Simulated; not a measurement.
# LuCu5, r2SCAN: a self-consistent calculation at fixed positions

Program: an electronic-structure code (development build), plane waves with its own PAW datasets. The cell is a known structure type with other elements put in, at an estimated volume. It was generated, and needn't be a real material.

## Input

Lengths are in Å, energies in eV and positions fractional. Keys for the starting density, mixing and convergence are left out.

```yaml
crystal:
  lattice:
    - [5.07214243, 0.0, 0.0]
    - [-2.53607121, 4.39260813, 0.0]
    - [0.0, 0.0, 4.16452868]
  atoms:
    - { symbol: Lu, position: [0.0, 0.0, 0.0] }
    - { symbol: Cu, position: [0.5, 0.0, 0.5] }
    - { symbol: Cu, position: [0.5, 0.5, 0.5] }
    - { symbol: Cu, position: [0.0, 0.5, 0.5] }
    - { symbol: Cu, position: [0.3333, 0.6667, 0.0] }
    - { symbol: Cu, position: [0.6666, 0.3333, 0.0] }
kpoints:
  mp_grid: { grid: [4, 4, 4], shift: [0.0, 0.0, 0.0] }
magnetization:
  spin_polarized: false
scf:
  occupations: { method: fermi_dirac, width: 0.0166 }
  lower_state_search: "off"
hamiltonian:
  pseudopotentials: { kind: paw }
  xc: r2scan
basis:
  ecutwfc: 500
```

## Result

- Free energy: -47900.6664 eV per cell, -7983.4444 eV per atom (its zero depends on the PAW datasets)
- Energy extrapolated to zero smearing: -47900.6629 eV per cell
- Valence electrons: 120
- k-points at the start of the run: 21
- Spin: not polarised

Electrons near each atom are the smooth valence density's integral over a sphere (radii in Å: Lu 1.40, Cu 1.40). The spheres may overlap, only waves up to 11 Å⁻¹ are summed, and the values aren't ionic charges.

| Atom | Electrons |
|---|---|
| Lu 1 | 22.72 |
| Cu 2 | 18.77 |
| Cu 3 | 18.77 |
| Cu 4 | 18.77 |
| Cu 5 | 18.72 |
| Cu 6 | 18.72 |

Long-wave Fourier components of the smooth valence density, as the integral over the cell of the density times exp(-iG·r), in electrons:

| h k l | d, Å | Re | Im |
|---|---|---|---|
| 0 1 0 | 4.393 | -12.9 | 0.00 |
| 1 0 0 | 4.393 | -12.9 | -0.01 |
| 1 -1 0 | 4.393 | -12.9 | -0.01 |
| 0 0 1 | 4.165 | 3.62 | 0.00 |
| 0 1 1 | 3.022 | 17.2 | 0.00 |
| 0 1 -1 | 3.022 | 17.2 | 0.00 |
| 1 0 1 | 3.022 | 17.2 | 0.00 |
| 1 0 -1 | 3.022 | 17.2 | 0.00 |
| 1 -1 1 | 3.022 | 17.2 | 0.00 |
| 1 -1 -1 | 3.022 | 17.2 | 0.00 |
| 1 1 0 | 2.536 | 28.7 | 0.01 |
| 1 -2 0 | 2.536 | 28.7 | 0.01 |
| 2 -1 0 | 2.536 | 28.7 | 0.02 |
| 0 2 0 | 2.196 | 38.1 | 0.00 |

This state isn't known to be the ground state.
